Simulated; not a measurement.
# As4N8Pr4, RPBE: a self-consistent calculation at fixed positions

Program: an electronic-structure code (development build), plane waves with its own PAW datasets. The cell is disordered. It was generated, and needn't be a real material.

## Input

Lengths are in Å, energies in eV and positions fractional. Keys for the starting density, mixing and convergence are left out.

```yaml
crystal:
  lattice:
    - [6.224808, 1.450609, 1.382344]
    - [-1.198757, 7.883052, -0.215462]
    - [-1.036571, -1.004134, 6.801631]
  atoms:
    - { symbol: As, position: [0.126027, 0.124439, 0.603419] }
    - { symbol: As, position: [0.57935, 0.798677, 0.069051] }
    - { symbol: As, position: [0.6495, 0.465156, 0.349081] }
    - { symbol: As, position: [0.841144, 0.902591, 0.810704] }
    - { symbol: "N", position: [0.103375, 0.790129, 0.288986] }
    - { symbol: "N", position: [0.906865, 0.457852, 0.580189] }
    - { symbol: "N", position: [0.826219, 0.951094, 0.250481] }
    - { symbol: "N", position: [0.41986, 0.534347, 0.977006] }
    - { symbol: "N", position: [0.54387, 0.938152, 0.41031] }
    - { symbol: "N", position: [0.376659, 0.645104, 0.260535] }
    - { symbol: "N", position: [0.7561, 0.726368, 0.522192] }
    - { symbol: "N", position: [0.132257, 0.503657, 0.387352] }
    - { symbol: Pr, position: [0.590213, 0.2406, 0.699252] }
    - { symbol: Pr, position: [0.335169, 0.180978, 0.186514] }
    - { symbol: Pr, position: [0.309564, 0.749624, 0.681248] }
    - { symbol: Pr, position: [0.971953, 0.51533, 0.999003] }
kpoints:
  mp_grid: { grid: [3, 3, 3], shift: [0.5, 0.5, 0.5] }
magnetization:
  spin_polarized: false
scf:
  occupations: { method: fermi_dirac, width: 0.042 }
  lower_state_search: "off"
hamiltonian:
  pseudopotentials: { kind: paw }
  xc: rpbe
basis:
  ecutwfc: 420
```

## Result

- Free energy: -50287.8047 eV per cell, -3142.9878 eV per atom (its zero depends on the PAW datasets)
- Energy extrapolated to zero smearing: -50287.5547 eV per cell
- Valence electrons: 152
- k-points at the start of the run: 14
- Spin: not polarised

Electrons near each atom are the smooth valence density's integral over a sphere (radii in Å: As 1.40, N 1.02, Pr 1.40). The spheres may overlap, only waves up to 11 Å⁻¹ are summed, and the values aren't ionic charges.

| Atom | Electrons |
|---|---|
| As 1 | 13.70 |
| As 2 | 13.78 |
| As 3 | 13.74 |
| As 4 | 13.74 |
| N 5 | 4.21 |
| N 6 | 4.33 |
| N 7 | 4.22 |
| N 8 | 4.41 |
| N 9 | 4.31 |
| N 10 | 4.34 |
| N 11 | 4.25 |
| N 12 | 4.29 |
| Pr 13 | 10.28 |
| Pr 14 | 10.28 |
| Pr 15 | 10.23 |
| Pr 16 | 10.25 |

Long-wave Fourier components of the smooth valence density, as its integral over the cell times exp(-iG·r), in electrons:

| h k l | d, Å | Re | Im |
|---|---|---|---|
| 0 1 0 | 7.867 | -1.25 | 15.6 |
| 0 0 1 | 6.871 | -7.63 | -1.57 |
| 1 0 0 | 6.517 | -9.43 | 8.76 |
| 0 1 -1 | 5.607 | -4.59 | -1.79 |
| 1 1 0 | 5.218 | -7.34 | -5.59 |
| 1 -1 0 | 4.841 | 12.6 | 1.44 |
| 1 0 1 | 4.835 | -8.16 | 20.8 |
| 0 1 1 | 4.830 | 3.43 | 30.0 |
| 1 0 -1 | 4.628 | -3.88 | -10.6 |
| 1 1 -1 | 4.290 | -6.21 | 3.03 |
| 1 -1 1 | 4.212 | -3.57 | 14.8 |
| 1 1 1 | 4.033 | -20.9 | 19.4 |
| 0 2 0 | 3.934 | 1.46 | 4.91 |
| 1 -1 -1 | 3.744 | 3.96 | 15.1 |

This state isn't known to be the ground state.
